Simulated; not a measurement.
# Lu2Sr2Cu2S6, a composed functional: a self-consistent calculation at fixed positions

Program: an electronic-structure code (development build), plane waves with its own PAW datasets. The cell is strained, with displaced atoms. It was generated, and needn't be a real material.

## Input

Lengths are in Å, energies in eV and positions fractional. Keys for the starting density, mixing and convergence are left out.

```yaml
crystal:
  lattice:
    - [3.89038, 0.004126, -0.067292]
    - [1.938358, -6.333441, -0.037699]
    - [0.17241, -0.006273, -10.069489]
  atoms:
    - { symbol: Lu, position: [0.98148, 0.995751, 0.996475] }
    - { symbol: Lu, position: [0.981647, 0.988706, 0.486182] }
    - { symbol: Sr, position: [0.711228, 0.503199, 0.733049] }
    - { symbol: Sr, position: [0.243732, 0.482852, 0.251607] }
    - { symbol: Cu, position: [0.441171, 0.050587, 0.745636] }
    - { symbol: Cu, position: [0.534059, 0.931566, 0.252869] }
    - { symbol: S, position: [0.357839, 0.267164, 0.930459] }
    - { symbol: S, position: [0.604778, 0.73624, 0.450194] }
    - { symbol: S, position: [0.642866, 0.74282, 0.077346] }
    - { symbol: S, position: [0.3623, 0.267642, 0.554473] }
    - { symbol: S, position: [0.088882, 0.841408, 0.757224] }
    - { symbol: S, position: [0.942486, 0.159406, 0.26173] }
kpoints:
  mp_grid: { grid: [5, 3, 2], shift: [0.0, 0.0, 0.5] }
magnetization:
  spin_polarized: false
scf:
  occupations: { method: methfessel_paxton, width: 0.0151 }
  lower_state_search: "off"
hamiltonian:
  pseudopotentials: { kind: paw }
  xc:
    exchange: { pbe: { weight: 1.0, kappa: 0.626, mu: 0.121 } }
    correlation: pbe
basis:
  ecutwfc: 420
```

## Result

- Free energy: -54616.6979 eV per cell, -4551.3915 eV per atom (its zero depends on the PAW datasets)
- Energy extrapolated to zero smearing: -54616.6979 eV per cell
- Valence electrons: 144
- k-points at the start of the run: 15
- Spin: not polarised

Electrons near each atom are the smooth valence density's integral over a sphere (radii in Å: Lu 1.40, Sr 1.40, Cu 1.40, S 1.32). The spheres may overlap, only waves up to 11 Å⁻¹ are summed, and the values aren't ionic charges.

| Atom | Electrons |
|---|---|
| Lu 1 | 22.97 |
| Lu 2 | 23.06 |
| Sr 3 | 8.03 |
| Sr 4 | 8.04 |
| Cu 5 | 18.81 |
| Cu 6 | 18.92 |
| S 7 | 5.39 |
| S 8 | 5.46 |
| S 9 | 5.51 |
| S 10 | 5.39 |
| S 11 | 5.50 |
| S 12 | 5.51 |

Long-wave Fourier components of the smooth valence density, as its integral over the cell times exp(-iG·r), in electrons:

| h k l | d, Å | Re | Im |
|---|---|---|---|
| 0 0 1 | 10.065 | -2.56 | -1.65 |
| 0 1 0 | 6.335 | 65.6 | 3.33 |
| 0 1 1 | 5.365 | 11.5 | -1.41 |
| 0 1 -1 | 5.359 | -10.7 | 0.26 |
| 0 0 2 | 5.032 | -2.25 | 3.54 |
| 0 1 2 | 3.943 | 16.8 | 6.08 |
| 0 1 -2 | 3.938 | 15.0 | -4.96 |
| 1 0 0 | 3.720 | 3.34 | 0.74 |
| 1 1 0 | 3.715 | 3.36 | 1.31 |
| 1 0 1 | 3.527 | 6.76 | -2.32 |
| 1 1 1 | 3.524 | 1.41 | 1.46 |
| 1 0 -1 | 3.453 | -3.56 | 1.99 |
| 1 1 -1 | 3.448 | -1.02 | -0.19 |
| 0 0 3 | 3.355 | 2.37 | -3.20 |

This state isn't known to be the ground state.
